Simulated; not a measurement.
# HfP, r2SCAN: a self-consistent calculation at fixed positions

Program: an electronic-structure code (development build), plane waves with its own PAW datasets. The cell is a known structure type with other elements put in, at an estimated volume, with no exact symmetry. It was generated, and needn't be a real material.

## Input

Lengths are in Å, energies in eV and positions fractional. Keys for the starting density, mixing and convergence are left out.

```yaml
crystal:
  lattice:
    - [-0.04025678, 2.56919421, 2.62118627]
    - [2.66964387, -0.10964361, 2.69057212]
    - [2.74742778, 2.71636496, -0.18742752]
  atoms:
    - { symbol: Hf, position: [0.014336, 0.000549, 0.987609] }
    - { symbol: P, position: [0.490703, 0.509728, 0.506675] }
kpoints:
  mp_grid: { grid: [6, 6, 5], shift: [0.0, 0.0, 0.0] }
magnetization:
  spin_polarized: false
scf:
  occupations: { method: fermi_dirac }
  lower_state_search: "off"
hamiltonian:
  pseudopotentials: { kind: paw }
  xc: r2scan
basis:
  ecutwfc: 500
```

## Result

- Free energy: -16494.6525 eV per cell, -8247.3262 eV per atom (its zero depends on the PAW datasets)
- Energy extrapolated to zero smearing: -16494.6393 eV per cell
- Valence electrons: 31
- k-points at the start of the run: 92
- Spin: not polarised

Electrons near each atom are the smooth valence density's integral over a sphere (radii in Å: Hf 1.40, P 1.39). The spheres may overlap, only waves up to 11 Å⁻¹ are summed, and the values aren't ionic charges.

| Atom | Electrons |
|---|---|
| Hf 1 | 23.82 |
| P 2 | 4.77 |

Long-wave Fourier components of the smooth valence density, as the integral over the cell of the density times exp(-iG·r), in electrons:

| h k l | d, Å | Re | Im |
|---|---|---|---|
| 0 0 1 | 3.304 | 16.1 | 1.55 |
| 0 1 0 | 3.182 | 15.9 | 0.07 |
| 1 0 0 | 3.074 | 15.6 | -1.72 |
| 1 1 1 | 3.015 | 15.5 | -0.18 |
| 1 1 0 | 2.739 | 17.6 | -1.53 |
| 0 1 1 | 2.727 | 17.6 | 1.06 |
| 1 0 1 | 2.689 | 17.4 | -0.17 |
| 0 1 -1 | 2.015 | 12.5 | -1.00 |
| 1 0 -1 | 1.974 | 12.1 | -1.96 |
| 1 1 2 | 1.925 | 11.8 | 0.69 |
| 1 -1 0 | 1.904 | 11.6 | -0.96 |
| 1 2 1 | 1.893 | 11.5 | -0.24 |
| 2 1 1 | 1.835 | 10.9 | -1.14 |
| 1 1 -1 | 1.715 | 9.88 | -1.69 |

This state isn't known to be the ground state.
